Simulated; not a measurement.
# Hf2S6Br2, PBE: a self-consistent calculation at fixed positions

Program: an electronic-structure code (development build), plane waves with its own PAW datasets. The cell is a known structure type with other elements put in, then strained and with its atoms displaced. It was generated, and needn't be a real material.

## Input

Lengths are in Å, energies in eV and positions fractional. Keys for the starting density, mixing and convergence are left out.

```yaml
crystal:
  lattice:
    - [3.502205, 0.01904, -0.037288]
    - [1.711447, -7.5456, -0.294381]
    - [0.085595, -0.303905, -8.191363]
  atoms:
    - { symbol: Hf, position: [0.206117, 0.451981, 0.767161] }
    - { symbol: Hf, position: [0.717548, 0.529663, 0.253306] }
    - { symbol: S, position: [0.940411, 0.216808, 0.758598] }
    - { symbol: S, position: [0.110463, 0.798438, 0.257164] }
    - { symbol: Br, position: [0.99069, 0.999317, 0.497155] }
    - { symbol: Br, position: [0.027481, 0.01419, 0.987689] }
    - { symbol: S, position: [0.614356, 0.658179, 0.601508] }
    - { symbol: S, position: [0.333738, 0.354014, 0.068089] }
    - { symbol: S, position: [0.306157, 0.350464, 0.411247] }
    - { symbol: S, position: [0.695561, 0.662204, 0.912243] }
kpoints:
  mp_grid: { grid: [5, 3, 3], shift: [0.5, 0.5, 0.0] }
magnetization:
  spin_polarized: false
scf:
  occupations: { method: fermi_dirac }
  lower_state_search: "off"
hamiltonian:
  pseudopotentials: { kind: paw }
  xc: pbe
basis:
  ecutwfc: 420
```

## Result

- Free energy: -42426.4859 eV per cell, -4242.6486 eV per atom (its zero depends on the PAW datasets)
- Energy extrapolated to zero smearing: -42426.4042 eV per cell
- Valence electrons: 102
- k-points at the start of the run: 23
- Spin: not polarised

Electrons near each atom are the smooth valence density's integral over a sphere (radii in Å: Hf 1.40, S 1.32, Br 1.40). The spheres may overlap, only waves up to 11 Å⁻¹ are summed, and the values aren't ionic charges.

| Atom | Electrons |
|---|---|
| Hf 1 | 24.19 |
| Hf 2 | 23.89 |
| S 3 | 5.50 |
| S 4 | 5.19 |
| Br 5 | 5.89 |
| Br 6 | 6.01 |
| S 7 | 5.20 |
| S 8 | 5.31 |
| S 9 | 5.32 |
| S 10 | 5.23 |

Long-wave Fourier components of the smooth valence density, as its integral over the cell times exp(-iG·r), in electrons:

| h k l | d, Å | Re | Im |
|---|---|---|---|
| 0 0 1 | 8.173 | 2.71 | 1.18 |
| 0 1 0 | 7.539 | -43.7 | -2.89 |
| 0 1 1 | 5.757 | 9.67 | -1.29 |
| 0 1 -1 | 5.349 | -13.9 | -2.09 |
| 0 0 2 | 4.087 | -32.2 | 7.11 |
| 0 2 0 | 3.770 | 31.3 | 4.44 |
| 0 1 2 | 3.709 | 41.5 | -3.09 |
| 0 2 1 | 3.523 | -7.22 | -2.19 |
| 0 1 -2 | 3.487 | 36.6 | 4.88 |
| 1 0 0 | 3.420 | 7.30 | -1.72 |
| 1 1 0 | 3.402 | -4.37 | -4.50 |
| 0 2 -1 | 3.331 | 9.50 | 3.44 |
| 1 1 1 | 3.183 | -25.8 | -9.08 |
| 1 0 1 | 3.160 | 28.0 | 6.59 |

This state isn't known to be the ground state.
